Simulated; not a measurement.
# Ni4Nb4P8, r2SCAN +U: a self-consistent calculation at fixed positions

Program: an electronic-structure code (development build), plane waves with its own PAW datasets. The cell is strained, with displaced atoms. It was generated, and needn't be a real material.

## Input

Lengths are in Å, energies in eV and positions fractional. Keys for the starting density, mixing and convergence are left out.

```yaml
crystal:
  lattice:
    - [5.509431, 0.01828, 0.012006]
    - [0.011302, 3.31454, -0.051287]
    - [0.026966, -0.186306, 12.454737]
  atoms:
    - { symbol: Ni, position: [0.980358, 0.224921, 0.403429] }
    - { symbol: Ni, position: [0.44202, 0.746857, 0.925523] }
    - { symbol: Ni, position: [0.474017, 0.267, 0.08628] }
    - { symbol: Ni, position: [0.013324, 0.751788, 0.588772] }
    - { symbol: Nb, position: [0.010264, 0.209271, 0.160795] }
    - { symbol: Nb, position: [0.412864, 0.688651, 0.664577] }
    - { symbol: Nb, position: [0.517233, 0.18863, 0.326319] }
    - { symbol: Nb, position: [0.994598, 0.66783, 0.810391] }
    - { symbol: P, position: [0.19057, 0.234851, 0.958889] }
    - { symbol: P, position: [0.292387, 0.797485, 0.477009] }
    - { symbol: P, position: [0.602917, 0.225985, 0.554323] }
    - { symbol: P, position: [0.782211, 0.669432, 0.050711] }
    - { symbol: P, position: [0.146397, 0.192972, 0.697398] }
    - { symbol: P, position: [0.361951, 0.739094, 0.164876] }
    - { symbol: P, position: [0.655001, 0.271029, 0.795558] }
    - { symbol: P, position: [0.8834, 0.68804, 0.267181] }
kpoints:
  mp_grid: { grid: [3, 5, 2], shift: [0.0, 0.0, 0.0] }
magnetization:
  spin_polarized: false
scf:
  occupations: { method: fermi_dirac }
  lower_state_search: "off"
hamiltonian:
  pseudopotentials: { kind: paw }
  xc: r2scan
  hubbard:
    projectors: all-electron-ortho-atomic
    sites:
      - { species: Nb, l: d, u_eff: 0.74 }
      - { species: Ni, l: d, u_eff: 1.24 }
basis:
  ecutwfc: 500
```

## Result

- Free energy: -47707.1510 eV per cell, -2981.6969 eV per atom (its zero depends on the PAW datasets)
- Energy extrapolated to zero smearing: -47707.0620 eV per cell
- Valence electrons: 164
- k-points at the start of the run: 16
- Spin: not polarised

Electrons near each atom are the smooth valence density's integral over a sphere (radii in Å: Ni 1.38, Nb 1.40, P 1.39). The spheres may overlap, only waves up to 11 Å⁻¹ are summed, and the values aren't ionic charges.

| Atom | Electrons |
|---|---|
| Ni 1 | 17.63 |
| Ni 2 | 18.04 |
| Ni 3 | 18.83 |
| Ni 4 | 18.29 |
| Nb 5 | 12.03 |
| Nb 6 | 12.19 |
| Nb 7 | 11.18 |
| Nb 8 | 11.78 |
| P 9 | 4.98 |
| P 10 | 5.03 |
| P 11 | 4.82 |
| P 12 | 4.83 |
| P 13 | 5.92 |
| P 14 | 5.59 |
| P 15 | 4.84 |
| P 16 | 5.31 |

Eigenvalues of the Hubbard occupation matrices (for one spin):

- Ni 1 3d: 0.82 0.85 0.90 0.94 0.95
- Ni 2 3d: 0.78 0.87 0.91 0.94 0.95
- Ni 3 3d: 0.81 0.87 0.90 0.92 0.95
- Ni 4 3d: 0.84 0.85 0.90 0.93 0.95
- Nb 5 4d: 0.38 0.43 0.49 0.49 0.54
- Nb 6 4d: 0.41 0.42 0.45 0.50 0.53
- Nb 7 4d: 0.35 0.40 0.43 0.45 0.50
- Nb 8 4d: 0.36 0.42 0.45 0.49 0.53

Long-wave Fourier components of the smooth valence density, as its integral over the cell times exp(-iG·r), in electrons:

| h k l | d, Å | Re | Im |
|---|---|---|---|
| 0 0 1 | 12.450 | 2.14 | -0.32 |
| 0 0 2 | 6.225 | 7.91 | -8.35 |
| 1 0 0 | 5.509 | 1.48 | -14.0 |
| 1 0 1 | 5.046 | -24.7 | -2.50 |
| 1 0 -1 | 5.030 | -41.5 | -6.17 |
| 0 0 3 | 4.150 | 5.74 | -2.96 |
| 1 0 2 | 4.135 | -14.2 | -3.50 |
| 1 0 -2 | 4.117 | -1.07 | -6.52 |
| 1 0 3 | 3.322 | -12.8 | -6.44 |
| 0 1 0 | 3.313 | -1.71 | -0.81 |
| 1 0 -3 | 3.308 | -24.1 | 0.37 |
| 0 1 -1 | 3.226 | 37.6 | 7.39 |
| 0 1 1 | 3.178 | -48.6 | -9.81 |
| 0 0 4 | 3.113 | -35.7 | -2.21 |

This state isn't known to be the ground state.
